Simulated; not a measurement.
# Cs2H6B6, r2SCAN: a self-consistent calculation at fixed positions

Program: an electronic-structure code (development build), plane waves with its own PAW datasets. The cell is strained, with displaced atoms. It was generated, and needn't be a real material.

## Input

Lengths are in Å, energies in eV and positions fractional. Keys for the starting density, mixing and convergence are left out.

```yaml
crystal:
  lattice:
    - [-0.032355, 4.583259, 4.531426]
    - [4.613922, -0.13116, 4.630231]
    - [4.619238, 4.68738, -0.136476]
  atoms:
    - { symbol: Cs, position: [0.250462, 0.249219, 0.246647] }
    - { symbol: Cs, position: [0.751226, 0.750044, 0.75113] }
    - { symbol: H, position: [0.754804, 0.242631, 0.244642] }
    - { symbol: H, position: [0.24185, 0.753547, 0.245069] }
    - { symbol: H, position: [0.242199, 0.758573, 0.755275] }
    - { symbol: H, position: [0.755288, 0.241343, 0.760857] }
    - { symbol: H, position: [0.240679, 0.239842, 0.759642] }
    - { symbol: H, position: [0.758461, 0.75802, 0.244788] }
    - { symbol: B, position: [0.873371, 0.12637, 0.126701] }
    - { symbol: B, position: [0.126774, 0.873017, 0.129901] }
    - { symbol: B, position: [0.127962, 0.872891, 0.874209] }
    - { symbol: B, position: [0.872735, 0.133433, 0.86683] }
    - { symbol: B, position: [0.129558, 0.128029, 0.873198] }
    - { symbol: B, position: [0.87278, 0.875588, 0.124465] }
kpoints:
  mp_grid: { grid: [4, 4, 4], shift: [0.0, 0.5, 0.0] }
magnetization:
  spin_polarized: false
scf:
  occupations: { method: fermi_dirac, width: 0.1274 }
  lower_state_search: "off"
hamiltonian:
  pseudopotentials: { kind: paw }
  xc: r2scan
basis:
  ecutwfc: 500
```

## Result

- Free energy: -12410.1497 eV per cell, -886.4393 eV per atom (its zero depends on the PAW datasets)
- Energy extrapolated to zero smearing: -12410.1497 eV per cell
- Valence electrons: 42
- k-points at the start of the run: 32
- Spin: not polarised

Electrons near each atom are the smooth valence density's integral over a sphere (radii in Å: Cs 1.40, H 0.66, B 1.15). The spheres may overlap, only waves up to 11 Å⁻¹ are summed, and the values aren't ionic charges.

| Atom | Electrons |
|---|---|
| Cs 1 | 6.69 |
| Cs 2 | 6.69 |
| H 3 | 0.88 |
| H 4 | 0.88 |
| H 5 | 0.89 |
| H 6 | 0.91 |
| H 7 | 0.93 |
| H 8 | 0.89 |
| B 9 | 3.96 |
| B 10 | 3.91 |
| B 11 | 3.94 |
| B 12 | 3.89 |
| B 13 | 3.97 |
| B 14 | 3.96 |

Long-wave Fourier components of the smooth valence density, as its integral over the cell times exp(-iG·r), in electrons:

| h k l | d, Å | Re | Im |
|---|---|---|---|
| 0 0 1 | 5.474 | 10.6 | 0.05 |
| 0 1 0 | 5.466 | 10.5 | -0.10 |
| 1 0 0 | 5.316 | 10.4 | -0.03 |
| 1 1 1 | 5.266 | 10.1 | -0.08 |
| 1 0 1 | 4.696 | -0.40 | -0.04 |
| 1 1 0 | 4.644 | -0.30 | -0.02 |
| 0 1 1 | 4.633 | -0.26 | -0.17 |
| 0 1 -1 | 3.389 | 9.01 | -0.10 |
| 1 -1 0 | 3.308 | 8.70 | -0.06 |
| 1 0 -1 | 3.294 | 8.67 | -0.11 |
| 1 1 2 | 3.288 | 8.58 | 0.05 |
| 1 2 1 | 3.266 | 8.55 | -0.03 |
| 2 1 1 | 3.222 | 8.25 | -0.03 |
| 1 -1 1 | 2.868 | 1.73 | -0.05 |

This state isn't known to be the ground state.
